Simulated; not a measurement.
# H4Zr3CaO3, r2SCAN: a self-consistent calculation at fixed positions

Program: an electronic-structure code (development build), plane waves with its own PAW datasets. The cell is a stack of two films. It was generated, and needn't be a real material.

## Input

Lengths are in Å, energies in eV and positions fractional. Keys for the starting density, mixing and convergence are left out.

```yaml
crystal:
  lattice:
    - [3.63464, -0.058213, -0.021617]
    - [-0.794354, 3.402939, -0.003351]
    - [-0.059152, -0.022264, 10.129368]
  atoms:
    - { symbol: H, position: [0.861546, 0.198979, 0.042529] }
    - { symbol: H, position: [0.49229, 0.527066, 0.265311] }
    - { symbol: H, position: [0.174517, 0.872102, 0.168199] }
    - { symbol: H, position: [0.781529, 0.202286, 0.363436] }
    - { symbol: Zr, position: [0.496016, 0.50578, 0.105418] }
    - { symbol: Zr, position: [0.14376, 0.917358, 0.307517] }
    - { symbol: Ca, position: [0.718636, 0.489414, 0.601951] }
    - { symbol: Zr, position: [0.221056, 0.026987, 0.832992] }
    - { symbol: O, position: [0.201267, 0.530611, 0.852716] }
    - { symbol: O, position: [0.237284, 0.046977, 0.60908] }
    - { symbol: O, position: [0.71908, 0.984443, 0.850967] }
kpoints:
  mp_grid: { grid: [5, 5, 2], shift: [0.0, 0.0, 0.5] }
magnetization:
  spin_polarized: false
scf:
  occupations: { method: fermi_dirac }
  lower_state_search: "off"
hamiltonian:
  pseudopotentials: { kind: paw }
  xc: r2scan
basis:
  ecutwfc: 500
```

## Result

- Free energy: -16175.9752 eV per cell, -1470.5432 eV per atom (its zero depends on the PAW datasets)
- Energy extrapolated to zero smearing: -16175.9157 eV per cell
- Valence electrons: 68
- k-points at the start of the run: 25
- Spin: not polarised

Electrons near each atom are the smooth valence density's integral over a sphere (radii in Å: H 0.66, Zr 1.40, Ca 1.40, O 0.95). The spheres may overlap, only waves up to 11 Å⁻¹ are summed, and the values aren't ionic charges.

| Atom | Electrons |
|---|---|
| H 1 | 0.66 |
| H 2 | 0.81 |
| H 3 | 0.95 |
| H 4 | 0.68 |
| Zr 5 | 10.22 |
| Zr 6 | 10.45 |
| Ca 7 | 8.64 |
| Zr 8 | 12.31 |
| O 9 | 6.16 |
| O 10 | 5.71 |
| O 11 | 6.03 |

Long-wave Fourier components of the smooth valence density, as its integral over the cell times exp(-iG·r), in electrons:

| h k l | d, Å | Re | Im |
|---|---|---|---|
| 0 0 1 | 10.129 | 6.08 | 8.28 |
| 0 0 2 | 5.064 | -9.91 | 2.50 |
| 1 0 0 | 3.526 | -1.39 | -10.5 |
| 0 1 0 | 3.390 | 4.71 | 1.12 |
| 0 0 3 | 3.376 | -8.02 | 10.4 |
| 1 0 -1 | 3.343 | -4.55 | -4.24 |
| 1 0 1 | 3.317 | -4.33 | -1.31 |
| 0 1 -1 | 3.219 | -6.18 | -2.92 |
| 0 1 1 | 3.210 | 1.64 | 4.49 |
| 1 0 -2 | 2.911 | -11.3 | -1.87 |
| 1 0 2 | 2.877 | 3.34 | 16.8 |
| 0 1 -2 | 2.823 | -5.07 | -17.0 |
| 0 1 2 | 2.811 | -10.8 | 10.5 |
| 1 -1 0 | 2.808 | 7.30 | -10.8 |

This state isn't known to be the ground state.
